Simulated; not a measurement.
# Al2F10Mn2, r2SCAN: a self-consistent calculation at fixed positions

Program: an electronic-structure code (development build), plane waves with its own PAW datasets. The cell matches entry 1533057 of the Crystallography Open Database, at 1.029 times its volume per atom.

## Input

Lengths are in Å, energies in eV and positions fractional. Keys for the starting density, mixing and convergence are left out.

```yaml
crystal:
  lattice:
    - [-9.632433, 0.0, 0.0]
    - [0.0, 0.0, 3.614687]
    - [0.0, 4.972718, 1.807343]
  atoms:
    - { symbol: Al, position: [0.75, 0.818, 0.408] }
    - { symbol: Al, position: [0.25, 0.226, 0.592] }
    - { symbol: F, position: [0.885, 0.721, 0.658] }
    - { symbol: F, position: [0.115, 0.379, 0.342] }
    - { symbol: F, position: [0.615, 0.721, 0.658] }
    - { symbol: F, position: [0.385, 0.379, 0.342] }
    - { symbol: F, position: [0.75, 0.286, 0.392] }
    - { symbol: F, position: [0.25, 0.678, 0.608] }
    - { symbol: F, position: [0.888, 0.938, 0.124] }
    - { symbol: F, position: [0.112, 0.062, 0.876] }
    - { symbol: F, position: [0.612, 0.938, 0.124] }
    - { symbol: F, position: [0.388, 0.062, 0.876] }
    - { symbol: Mn, position: [0.0, 0.499, 0.0] }
    - { symbol: Mn, position: [0.5, 0.499, 0.0] }
kpoints:
  mp_grid: { grid: [2, 5, 4], shift: [0.0, 0.5, 0.5] }
magnetization:
  spin_polarized: false
scf:
  occupations: { method: fermi_dirac, width: 0.0732 }
  lower_state_search: "off"
hamiltonian:
  pseudopotentials: { kind: paw }
  xc: r2scan
basis:
  ecutwfc: 500
```

## Result

- Free energy: -16996.0500 eV per cell, -1214.0036 eV per atom (its zero depends on the PAW datasets)
- Energy extrapolated to zero smearing: -16995.9092 eV per cell
- Valence electrons: 106
- k-points at the start of the run: 20
- Spin: not polarised

Electrons near each atom are the smooth valence density's integral over a sphere (radii in Å: Al 1.40, F 0.96, Mn 1.40). The spheres may overlap, only waves up to 11 Å⁻¹ are summed, and the values aren't ionic charges.

| Atom | Electrons |
|---|---|
| Al 1 | 4.28 |
| Al 2 | 4.28 |
| F 3 | 6.79 |
| F 4 | 6.79 |
| F 5 | 6.79 |
| F 6 | 6.79 |
| F 7 | 6.86 |
| F 8 | 6.86 |
| F 9 | 6.75 |
| F 10 | 6.75 |
| F 11 | 6.75 |
| F 12 | 6.75 |
| Mn 13 | 14.07 |
| Mn 14 | 14.07 |

Long-wave Fourier components of the smooth valence density, as the integral over the cell of the density times exp(-iG·r), in electrons:

| h k l | d, Å | Re | Im |
|---|---|---|---|
| 0 0 1 | 4.973 | 17.1 | 0.00 |
| 2 0 0 | 4.816 | 17.1 | 0.00 |
| 1 0 1 | 4.419 | 6.46 | 0.00 |
| 1 0 -1 | 4.419 | -6.46 | 0.00 |
| 2 0 1 | 3.460 | 33.2 | 0.00 |
| 2 0 -1 | 3.460 | 33.2 | 0.00 |
| 0 1 0 | 3.397 | -14.5 | 2.79 |
| 0 1 1 | 3.397 | -14.5 | 2.79 |
| 1 1 0 | 3.204 | -8.35 | 5.53 |
| 1 1 1 | 3.204 | 8.35 | -5.53 |
| 1 -1 0 | 3.204 | 8.35 | 5.53 |
| 1 -1 -1 | 3.204 | -8.35 | -5.53 |
| 2 1 0 | 2.776 | -14.4 | 0.68 |
| 2 1 1 | 2.776 | -14.4 | 0.68 |

This state isn't known to be the ground state. Spin polarisation was switched off, and a magnetic state may lie much lower.
